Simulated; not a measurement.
# NaHg4As3, a composed functional: a self-consistent calculation at fixed positions

Program: an electronic-structure code (development build), plane waves with its own PAW datasets. The cell is a known structure type with other elements put in, at an estimated volume. It was generated, and needn't be a real material.

## Input

Lengths are in Å, energies in eV and positions fractional. Keys for the starting density, mixing and convergence are left out.

```yaml
crystal:
  lattice:
    - [2.307506, 3.996711, 0.0]
    - [-2.307506, 3.996711, 0.0]
    - [0.0, -2.664474, 12.123989]
  atoms:
    - { symbol: Na, position: [0.5, 0.5, 0.5] }
    - { symbol: Hg, position: [0.09206, 0.09206, 0.27618] }
    - { symbol: Hg, position: [0.90794, 0.90794, 0.72382] }
    - { symbol: Hg, position: [0.3006, 0.3006, 0.9018] }
    - { symbol: Hg, position: [0.6994, 0.6994, 0.0982] }
    - { symbol: As, position: [0.22599, 0.22599, 0.67797] }
    - { symbol: As, position: [0.77401, 0.77401, 0.32203] }
    - { symbol: As, position: [0.0, 0.0, 0.0] }
kpoints:
  mp_grid: { grid: [3, 3, 1], shift: [0, 0, 0] }
magnetization:
  spin_polarized: false
scf:
  occupations: { method: fermi_dirac }
hamiltonian:
  pseudopotentials: { kind: paw }
  xc: { exchange: pbe, correlation: pbe, exx: { coeff: 0.191 } }
basis:
  ecutwfc: 420
```

## Result

The hybrid ran on the mesh above. Its free energy and density were then corrected to a 5×5×2 mesh, by adding the change that a PBE run showed between the two meshes.

- Free energy: -71311.9189 eV per cell, -8913.9899 eV per atom (its zero depends on the PAW datasets)
- Valence electrons: 134
- k-points at the start of the run: 4
- Spin: not polarised

Electrons near each atom are the smooth valence density's integral over a sphere (radii in Å: Na 1.40, Hg 1.40, As 1.40). The spheres may overlap, only waves up to 11 Å⁻¹ are summed, and the values aren't ionic charges.

| Atom | Electrons |
|---|---|
| Na 1 | 8.10 |
| Hg 2 | 18.55 |
| Hg 3 | 18.55 |
| Hg 4 | 18.48 |
| Hg 5 | 18.48 |
| As 6 | 13.95 |
| As 7 | 13.95 |
| As 8 | 13.83 |

Long-wave Fourier components of the smooth valence density, as its integral over the cell times exp(-iG·r), in electrons:

| h k l | d, Å | Re | Im |
|---|---|---|---|
| 0 0 1 | 12.124 | 18.3 | 0.00 |
| 0 0 2 | 6.062 | -16.9 | 0.00 |
| 0 0 3 | 4.041 | 33.6 | 0.00 |
| 1 1 -1 | 3.973 | 23.8 | 0.00 |
| 0 1 0 | 3.973 | 23.8 | 0.00 |
| 1 0 0 | 3.973 | 23.8 | 0.00 |
| 0 1 -1 | 3.904 | -15.4 | 0.00 |
| 1 1 0 | 3.904 | -15.4 | 0.00 |
| 1 0 -1 | 3.904 | -15.4 | 0.00 |
| 1 1 -2 | 3.659 | 25.9 | 0.00 |
| 0 1 1 | 3.659 | 25.9 | 0.00 |
| 1 0 1 | 3.659 | 25.9 | 0.00 |
| 0 1 -2 | 3.503 | -36.0 | 0.00 |
| 1 1 1 | 3.503 | -35.9 | 0.00 |

This state isn't known to be the ground state.
